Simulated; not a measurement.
# Th2O8Si2, PBE: a self-consistent calculation at fixed positions

Program: an electronic-structure code (development build), plane waves with its own PAW datasets. The cell matches entry 1532284 of the Crystallography Open Database, at 0.983 times its volume per atom.

## Input

Lengths are in Å, energies in eV and positions fractional. Keys for the starting density, mixing and convergence are left out.

```yaml
crystal:
  lattice:
    - [-3.480209, 3.480209, 3.142132]
    - [3.480209, -3.480209, 3.142132]
    - [3.480209, 3.480209, -3.142132]
  atoms:
    - { symbol: Th, position: [0.0, 0.0, 0.0] }
    - { symbol: Th, position: [0.75, 0.25, 0.5] }
    - { symbol: O, position: [0.513, 0.347, 0.166] }
    - { symbol: O, position: [0.097, 0.431, 0.334] }
    - { symbol: O, position: [0.181, 0.347, 0.834] }
    - { symbol: O, position: [0.097, 0.763, 0.666] }
    - { symbol: O, position: [0.237, 0.903, 0.334] }
    - { symbol: O, position: [0.653, 0.487, 0.834] }
    - { symbol: O, position: [0.569, 0.903, 0.666] }
    - { symbol: O, position: [0.653, 0.819, 0.166] }
    - { symbol: Si, position: [0.5, 0.5, 0.0] }
    - { symbol: Si, position: [0.25, 0.75, 0.5] }
kpoints:
  mp_grid: { grid: [4, 4, 4], shift: [0.5, 0.5, 0.5] }
magnetization:
  spin_polarized: false
scf:
  occupations: { method: cold, width: 0.015 }
  lower_state_search: "off"
hamiltonian:
  pseudopotentials: { kind: paw }
  xc: pbe
basis:
  ecutwfc: 420
```

## Result

- Free energy: -32294.7291 eV per cell, -2691.2274 eV per atom (its zero depends on the PAW datasets)
- Energy extrapolated to zero smearing: -32294.7291 eV per cell
- Valence electrons: 80
- k-points at the start of the run: 11
- Spin: not polarised

Electrons near each atom are the smooth valence density's integral over a sphere (radii in Å: Th 1.40, O 0.95, Si 1.40). The spheres may overlap, only waves up to 11 Å⁻¹ are summed, and the values aren't ionic charges.

| Atom | Electrons |
|---|---|
| Th 1 | 8.54 |
| Th 2 | 8.54 |
| O 3 | 5.97 |
| O 4 | 5.97 |
| O 5 | 5.97 |
| O 6 | 5.97 |
| O 7 | 5.97 |
| O 8 | 5.97 |
| O 9 | 5.97 |
| O 10 | 5.97 |
| Si 11 | 9.90 |
| Si 12 | 9.90 |

Long-wave Fourier components of the smooth valence density, as its integral over the cell times exp(-iG·r), in electrons:

| h k l | d, Å | Re | Im |
|---|---|---|---|
| 0 1 0 | 4.664 | -0.04 | 0.04 |
| 0 1 -1 | 4.664 | -0.04 | -0.04 |
| 1 0 0 | 4.664 | -0.04 | -0.04 |
| 1 0 -1 | 4.664 | -0.04 | 0.04 |
| 1 -1 -1 | 3.480 | 22.8 | 0.00 |
| 1 -1 1 | 3.480 | 22.8 | 0.00 |
| 0 1 1 | 2.789 | -4.60 | -4.60 |
| 0 1 -2 | 2.789 | -4.60 | 4.60 |
| 1 0 1 | 2.789 | -4.60 | 4.60 |
| 1 0 -2 | 2.789 | -4.60 | -4.60 |
| 1 -2 0 | 2.789 | -4.60 | 4.60 |
| 1 -2 1 | 2.789 | -4.60 | -4.60 |
| 2 -1 0 | 2.789 | -4.60 | 4.60 |
| 2 -1 -1 | 2.789 | -4.60 | -4.60 |

This state isn't known to be the ground state.
